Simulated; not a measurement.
# Zr2Fe2Cl12, r2SCAN +U: a self-consistent calculation at fixed positions

Program: an electronic-structure code (development build), plane waves with its own PAW datasets. The cell is strained, with displaced atoms. It was generated, and needn't be a real material.

## Input

Lengths are in Å, energies in eV and positions fractional. Keys for the starting density, mixing and convergence are left out.

```yaml
crystal:
  lattice:
    - [3.059577, 5.442159, -0.045751]
    - [-3.108075, 5.47016, -0.028385]
    - [-0.032578, -0.080292, 11.755346]
  atoms:
    - { symbol: Zr, position: [0.66282, 0.672221, 0.7481] }
    - { symbol: Zr, position: [0.336142, 0.330769, 0.248216] }
    - { symbol: Fe, position: [0.005263, 0.995611, 0.746308] }
    - { symbol: Fe, position: [0.001355, 0.002441, 0.254474] }
    - { symbol: Cl, position: [0.330353, 0.978368, 0.627442] }
    - { symbol: Cl, position: [0.696298, 0.332336, 0.627059] }
    - { symbol: Cl, position: [0.984492, 0.682508, 0.634627] }
    - { symbol: Cl, position: [0.695063, 0.971989, 0.865826] }
    - { symbol: Cl, position: [0.993483, 0.323444, 0.86977] }
    - { symbol: Cl, position: [0.327206, 0.698247, 0.869457] }
    - { symbol: Cl, position: [0.670679, 0.016452, 0.368781] }
    - { symbol: Cl, position: [0.316167, 0.666262, 0.372253] }
    - { symbol: Cl, position: [0.007138, 0.316905, 0.370646] }
    - { symbol: Cl, position: [0.297732, 0.032397, 0.133023] }
    - { symbol: Cl, position: [0.024836, 0.663767, 0.13101] }
    - { symbol: Cl, position: [0.667579, 0.308741, 0.128479] }
kpoints:
  mp_grid: { grid: [4, 4, 2], shift: [0.5, 0.0, 0.5] }
magnetization:
  spin_polarized: false
scf:
  occupations: { method: gaussian, width: 0.2303 }
  lower_state_search: "off"
hamiltonian:
  pseudopotentials: { kind: paw }
  xc: r2scan
  hubbard:
    projectors: all-electron-ortho-atomic
    sites: [{ species: Fe, l: d, u_eff: 5.67 }]
basis:
  ecutwfc: 500
```

## Result

- Free energy: -30385.2376 eV per cell, -1899.0773 eV per atom (its zero depends on the PAW datasets)
- Energy extrapolated to zero smearing: -30385.2376 eV per cell
- Valence electrons: 140
- k-points at the start of the run: 16
- Spin: not polarised

Electrons near each atom are the smooth valence density's integral over a sphere (radii in Å: Zr 1.40, Fe 1.40, Cl 1.28). The spheres may overlap, only waves up to 11 Å⁻¹ are summed, and the values aren't ionic charges.

| Atom | Electrons |
|---|---|
| Zr 1 | 9.95 |
| Zr 2 | 9.95 |
| Fe 3 | 15.26 |
| Fe 4 | 15.23 |
| Cl 5 | 6.28 |
| Cl 6 | 6.27 |
| Cl 7 | 6.28 |
| Cl 8 | 6.28 |
| Cl 9 | 6.25 |
| Cl 10 | 6.28 |
| Cl 11 | 6.28 |
| Cl 12 | 6.26 |
| Cl 13 | 6.26 |
| Cl 14 | 6.29 |
| Cl 15 | 6.28 |
| Cl 16 | 6.27 |

Eigenvalues of the Hubbard occupation matrices (for one spin):

- Fe 3 3d: 0.12 0.13 0.99 1.00 1.00
- Fe 4 3d: 0.13 0.13 0.99 1.00 1.00

Long-wave Fourier components of the smooth valence density, as its integral over the cell times exp(-iG·r), in electrons:

| h k l | d, Å | Re | Im |
|---|---|---|---|
| 0 0 1 | 11.754 | -1.12 | 0.09 |
| 0 0 2 | 5.877 | -52.1 | -0.23 |
| 1 1 0 | 5.456 | 21.7 | -1.01 |
| 0 1 0 | 5.390 | 22.1 | 0.09 |
| 1 0 0 | 5.348 | 22.5 | -0.95 |
| 1 1 -1 | 4.975 | -18.5 | 1.16 |
| 1 1 1 | 4.923 | 16.4 | 0.29 |
| 0 1 -1 | 4.903 | 18.8 | -0.92 |
| 0 1 1 | 4.896 | -19.4 | 0.08 |
| 1 0 -1 | 4.890 | 16.5 | -1.22 |
| 1 0 1 | 4.847 | -16.8 | -0.60 |
| 1 1 -2 | 4.026 | -17.7 | -0.44 |
| 1 0 -2 | 3.979 | -18.0 | 0.38 |
| 0 1 -2 | 3.976 | -18.2 | -1.50 |

This state isn't known to be the ground state.
